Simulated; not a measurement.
# AgMgAs, r2SCAN: a self-consistent calculation at fixed positions

Program: an electronic-structure code (development build), plane waves with its own PAW datasets. The cell matches entry 1509198 of the Crystallography Open Database, at 1.023 times its volume per atom.

## Input

Lengths are in Å, energies in eV and positions fractional. Keys for the starting density, mixing and convergence are left out.

```yaml
crystal:
  lattice:
    - [0.0, 3.14363289, 3.14363289]
    - [3.14363289, 0.0, 3.14363289]
    - [3.14363289, 3.14363289, 0.0]
  atoms:
    - { symbol: Ag, position: [0.25, 0.25, 0.25] }
    - { symbol: Mg, position: [0.0, 0.0, 0.0] }
    - { symbol: As, position: [0.5, 0.5, 0.5] }
kpoints:
  mp_grid: { grid: [5, 5, 5], shift: [0.0, 0.0, 0.0] }
magnetization:
  spin_polarized: false
scf:
  occupations: { method: fermi_dirac, width: 0.0167 }
  lower_state_search: "off"
hamiltonian:
  pseudopotentials: { kind: paw }
  xc: r2scan
basis:
  ecutwfc: 500
```

## Result

- Free energy: -14395.6443 eV per cell, -4798.5481 eV per atom (its zero depends on the PAW datasets)
- Energy extrapolated to zero smearing: -14395.6437 eV per cell
- Valence electrons: 44
- k-points at the start of the run: 10
- Spin: not polarised

Electrons near each atom are the smooth valence density's integral over a sphere (radii in Å: Ag 1.40, Mg 1.40, As 1.40). The spheres may overlap, only waves up to 11 Å⁻¹ are summed, and the values aren't ionic charges.

| Atom | Electrons |
|---|---|
| Ag 1 | 18.24 |
| Mg 2 | 8.86 |
| As 3 | 14.07 |

Long-wave Fourier components of the smooth valence density, as its integral over the cell times exp(-iG·r), in electrons:

| h k l | d, Å | Re | Im |
|---|---|---|---|
| 0 0 1 | 3.630 | -3.69 | -14.2 |
| 0 1 0 | 3.630 | -3.69 | -14.2 |
| 1 0 0 | 3.630 | -3.69 | -14.2 |
| 1 1 1 | 3.630 | -3.69 | 14.2 |
| 0 1 1 | 3.144 | 4.49 | 0.00 |
| 1 0 1 | 3.144 | 4.49 | 0.00 |
| 1 1 0 | 3.144 | 4.49 | 0.00 |
| 0 1 -1 | 2.223 | 23.5 | 0.00 |
| 1 0 -1 | 2.223 | 23.5 | 0.00 |
| 1 1 2 | 2.223 | 23.5 | 0.00 |
| 1 2 1 | 2.223 | 23.5 | 0.00 |
| 1 -1 0 | 2.223 | 23.5 | 0.00 |
| 2 1 1 | 2.223 | 23.5 | 0.00 |
| 0 1 2 | 1.896 | -1.14 | 7.66 |

This state isn't known to be the ground state.
